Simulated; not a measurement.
# Li3B7Cu10Cr4, r2SCAN: a self-consistent calculation at fixed positions

Program: an electronic-structure code (development build), plane waves with its own PAW datasets. The cell is a stack of two films. It was generated, and needn't be a real material.

## Input

Lengths are in Å, energies in eV and positions fractional. Keys for the starting density, mixing and convergence are left out.

```yaml
crystal:
  lattice:
    - [3.705802, -0.039477, -0.02304]
    - [-0.063606, 5.960926, -0.06595]
    - [-0.079548, -0.141318, 12.934457]
  atoms:
    - { symbol: Li, position: [0.183366, 0.457117, 0.066848] }
    - { symbol: Li, position: [0.685543, 0.945461, 0.230551] }
    - { symbol: Li, position: [0.18406, 0.455071, 0.375549] }
    - { symbol: B, position: [0.219078, 0.96856, 0.073271] }
    - { symbol: B, position: [0.693666, 0.444659, 0.225131] }
    - { symbol: B, position: [0.189183, 0.96066, 0.380489] }
    - { symbol: Cu, position: [0.685587, 0.186993, 0.071102], spin: 1.0 }
    - { symbol: Cu, position: [0.194303, 0.716902, 0.229025], spin: 1.0 }
    - { symbol: Cu, position: [0.690207, 0.190901, 0.375368], spin: 1.0 }
    - { symbol: Cu, position: [0.651255, 0.720193, 0.077827], spin: 1.0 }
    - { symbol: Cu, position: [0.19069, 0.206301, 0.231814], spin: 1.0 }
    - { symbol: Cu, position: [0.701803, 0.710451, 0.371906], spin: 1.0 }
    - { symbol: Cu, position: [0.416101, 0.383509, 0.605305], spin: 1.0 }
    - { symbol: Cu, position: [0.885731, 0.369907, 0.836879], spin: 1.0 }
    - { symbol: Cu, position: [0.876837, 0.870046, 0.690073], spin: 1.0 }
    - { symbol: Cu, position: [0.393981, 0.874343, 0.912863], spin: 1.0 }
    - { symbol: B, position: [0.405831, 0.86222, 0.605001] }
    - { symbol: B, position: [0.88959, 0.878885, 0.846261] }
    - { symbol: B, position: [0.897157, 0.382797, 0.68213] }
    - { symbol: B, position: [0.397023, 0.364845, 0.922751] }
    - { symbol: Cr, position: [0.907396, 0.126097, 0.519625], spin: 3.0 }
    - { symbol: Cr, position: [0.407974, 0.118592, 0.757305], spin: 3.0 }
    - { symbol: Cr, position: [0.910035, 0.646514, 0.525678], spin: 3.0 }
    - { symbol: Cr, position: [0.389115, 0.648824, 0.760276], spin: 3.0 }
kpoints:
  mp_grid: { grid: [5, 3, 2], shift: [0.5, 0.5, 0.0] }
magnetization:
  spin_polarized: true
scf:
  occupations: { method: fermi_dirac, width: 0.0136 }
hamiltonian:
  pseudopotentials: { kind: paw }
  xc: r2scan
basis:
  ecutwfc: 500
```

## Result

- Free energy: -81540.0999 eV per cell, -3397.5042 eV per atom (its zero depends on the PAW datasets)
- Energy extrapolated to zero smearing: -81540.0970 eV per cell
- Valence electrons: 276
- k-points at the start of the run: 16
- Spin: collinear

Electrons near each atom are the smooth valence density's integral over a sphere (radii in Å: Li 1.40, B 1.15, Cu 1.40, Cr 1.40). The spheres may overlap, only waves up to 11 Å⁻¹ are summed, and the values aren't ionic charges. The spin moments are the program's own, from other spheres that don't overlap.

| Atom | Electrons | Spin moment, μB |
|---|---|---|
| Li 1 | 3.22 | 0.00 |
| Li 2 | 3.48 | 0.00 |
| Li 3 | 3.29 | 0.01 |
| B 4 | 2.45 | 0.01 |
| B 5 | 2.37 | 0.02 |
| B 6 | 2.50 | -0.13 |
| Cu 7 | 18.54 | 0.00 |
| Cu 8 | 18.66 | -0.01 |
| Cu 9 | 18.96 | 0.08 |
| Cu 10 | 18.52 | 0.00 |
| Cu 11 | 18.67 | 0.00 |
| Cu 12 | 18.84 | 0.08 |
| Cu 13 | 18.95 | 0.09 |
| Cu 14 | 18.93 | 0.04 |
| Cu 15 | 19.28 | 0.09 |
| Cu 16 | 18.99 | 0.04 |
| B 17 | 2.61 | -0.24 |
| B 18 | 2.67 | -0.13 |
| B 19 | 2.72 | -0.17 |
| B 20 | 2.42 | -0.05 |
| Cr 21 | 13.43 | 2.77 |
| Cr 22 | 13.37 | 2.98 |
| Cr 23 | 13.35 | 2.96 |
| Cr 24 | 13.40 | 2.88 |

Long-wave Fourier components of the smooth valence density, as its integral over the cell times exp(-iG·r), in electrons:

| h k l | d, Å | Re | Im |
|---|---|---|---|
| 0 0 1 | 12.931 | -7.14 | 0.99 |
| 0 0 2 | 6.466 | -25.5 | -3.98 |
| 0 1 0 | 5.959 | 8.87 | 5.13 |
| 0 1 -1 | 5.458 | 10.0 | 9.91 |
| 0 1 1 | 5.367 | 9.00 | 3.97 |
| 0 1 -2 | 4.431 | -0.31 | -6.94 |
| 0 1 2 | 4.334 | 0.09 | 1.22 |
| 0 0 3 | 4.310 | 0.44 | -11.3 |
| 1 0 0 | 3.705 | -15.7 | 26.7 |
| 1 0 -1 | 3.574 | -25.6 | -8.49 |
| 1 0 1 | 3.550 | -16.4 | -17.2 |
| 0 1 -3 | 3.530 | 8.79 | 20.7 |
| 0 1 3 | 3.456 | 16.9 | 3.27 |
| 0 0 4 | 3.233 | -10.7 | -22.6 |

This state isn't known to be the ground state.
